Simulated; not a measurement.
# Na2C2Ru, a composed functional: a self-consistent calculation at fixed positions

Program: an electronic-structure code (development build), plane waves with its own PAW datasets. The cell is a known structure type with other elements put in, at an estimated volume. It was generated, and needn't be a real material.

## Input

Lengths are in Å, energies in eV and positions fractional. Keys for the starting density, mixing and convergence are left out.

```yaml
crystal:
  lattice:
    - [0.0, 3.076567, 0.0]
    - [4.522623, 0.0, 0.0]
    - [2.261311, 1.538284, -4.728779]
  atoms:
    - { symbol: Na, position: [0.32, 0.32, 0.36] }
    - { symbol: Na, position: [0.68, 0.68, 0.64] }
    - { symbol: C, position: [0.36, 0.86, 0.28] }
    - { symbol: C, position: [0.64, 0.14, 0.72] }
    - { symbol: Ru, position: [0.0, 0.0, 0.0] }
kpoints:
  mp_grid: { grid: [4, 3, 3], shift: [0, 0, 0] }
magnetization:
  spin_polarized: false
scf:
  occupations: { method: fermi_dirac }
hamiltonian:
  pseudopotentials: { kind: paw }
  xc:
    exchange: pbe
    correlation: pbe
    exx: { coeff: 0.15, omega: 0.248 }
basis:
  ecutwfc: 420
```

## Result

The hybrid ran on the mesh above. Its free energy and density were then corrected to a 6×5×4 mesh, by adding the change that a PBE run showed between the two meshes.

- Free energy: -9348.3107 eV per cell, -1869.6621 eV per atom (its zero depends on the PAW datasets)
- Valence electrons: 42
- k-points at the start of the run: 14
- Spin: not polarised

Electrons near each atom are the smooth valence density's integral over a sphere (radii in Å: Na 1.40, C 1.06, Ru 1.40). The spheres may overlap, only waves up to 11 Å⁻¹ are summed, and the values aren't ionic charges.

| Atom | Electrons |
|---|---|
| Na 1 | 8.71 |
| Na 2 | 8.71 |
| C 3 | 3.69 |
| C 4 | 3.69 |
| Ru 5 | 15.55 |

Long-wave Fourier components of the smooth valence density, as its integral over the cell times exp(-iG·r), in electrons:

| h k l | d, Å | Re | Im |
|---|---|---|---|
| 0 0 1 | 4.729 | 1.65 | 0.00 |
| 0 1 0 | 4.080 | 9.42 | 0.00 |
| 0 1 1 | 4.080 | 9.42 | 0.00 |
| 1 0 0 | 2.926 | 0.94 | 0.00 |
| 1 0 1 | 2.926 | 0.94 | 0.00 |
| 0 1 2 | 2.586 | 16.8 | 0.00 |
| 0 1 -1 | 2.586 | 16.8 | 0.00 |
| 1 1 1 | 2.544 | 16.7 | 0.00 |
| 1 -1 0 | 2.544 | 16.7 | 0.00 |
| 0 0 2 | 2.364 | 2.18 | 0.00 |
| 0 2 1 | 2.261 | 21.4 | 0.00 |
| 1 1 0 | 2.240 | 0.08 | 0.00 |
| 1 1 2 | 2.240 | 0.08 | 0.00 |
| 1 -1 1 | 2.240 | 0.08 | 0.00 |

This state isn't known to be the ground state.
